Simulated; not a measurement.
# BiKF6, a composed functional: a self-consistent calculation at fixed positions

Program: an electronic-structure code (development build), plane waves with its own PAW datasets. The cell is a known structure type with other elements put in, at an estimated volume, with no exact symmetry. It was generated, and needn't be a real material.

## Input

Lengths are in Å, energies in eV and positions fractional. Keys for the starting density, mixing and convergence are left out.

```yaml
crystal:
  lattice:
    - [3.76684371, 2.12595294, 2.4786966]
    - [-3.82098237, 2.17061346, 2.52027415]
    - [0.01160756, -4.39471934, 2.58257279]
  atoms:
    - { symbol: Bi, position: [0.998611, 0.009916, 0.009918] }
    - { symbol: K, position: [0.499744, 0.499769, 0.483743] }
    - { symbol: F, position: [0.666925, 0.790443, 0.117838] }
    - { symbol: F, position: [0.094052, 0.709938, 0.814824] }
    - { symbol: F, position: [0.747314, 0.111946, 0.710458] }
    - { symbol: F, position: [0.266336, 0.199728, 0.894892] }
    - { symbol: F, position: [0.875488, 0.285385, 0.194091] }
    - { symbol: F, position: [0.244008, 0.918636, 0.301041] }
kpoints:
  mp_grid: { grid: [4, 4, 4], shift: [0.0, 0.5, 0.5] }
magnetization:
  spin_polarized: false
scf:
  occupations: { method: fermi_dirac }
  lower_state_search: "off"
hamiltonian:
  pseudopotentials: { kind: paw }
  xc: { exchange: b88, correlation: lda }
basis:
  ecutwfc: 420
```

## Result

- Free energy: -19014.6701 eV per cell, -2376.8338 eV per atom (its zero depends on the PAW datasets)
- Energy extrapolated to zero smearing: -19014.6701 eV per cell
- Valence electrons: 66
- k-points at the start of the run: 32
- Spin: not polarised

Electrons near each atom are the smooth valence density's integral over a sphere (radii in Å: Bi 1.40, K 1.40, F 0.96). The spheres may overlap, only waves up to 11 Å⁻¹ are summed, and the values aren't ionic charges.

| Atom | Electrons |
|---|---|
| Bi 1 | 14.42 |
| K 2 | 7.81 |
| F 3 | 6.73 |
| F 4 | 6.80 |
| F 5 | 6.74 |
| F 6 | 6.93 |
| F 7 | 6.85 |
| F 8 | 6.76 |

Long-wave Fourier components of the smooth valence density, as its integral over the cell times exp(-iG·r), in electrons:

| h k l | d, Å | Re | Im |
|---|---|---|---|
| 0 0 1 | 5.016 | 15.2 | -1.79 |
| 0 1 0 | 4.969 | 15.4 | -1.60 |
| 1 0 0 | 4.893 | 10.3 | 0.31 |
| 0 1 -1 | 3.800 | 10.9 | 0.08 |
| 1 -1 0 | 3.793 | 8.79 | 0.85 |
| 1 0 -1 | 3.761 | 13.3 | -2.17 |
| 0 1 1 | 3.310 | 15.7 | -0.87 |
| 1 0 1 | 3.291 | 17.1 | 1.66 |
| 1 1 0 | 3.243 | 14.2 | -3.04 |
| 1 -1 1 | 3.028 | 9.52 | 0.57 |
| 1 -1 -1 | 3.023 | 6.58 | 2.88 |
| 1 1 -1 | 2.975 | 12.4 | -0.44 |
| 1 1 1 | 2.526 | -21.4 | -2.30 |
| 0 0 2 | 2.508 | -3.26 | 0.94 |

This state isn't known to be the ground state.
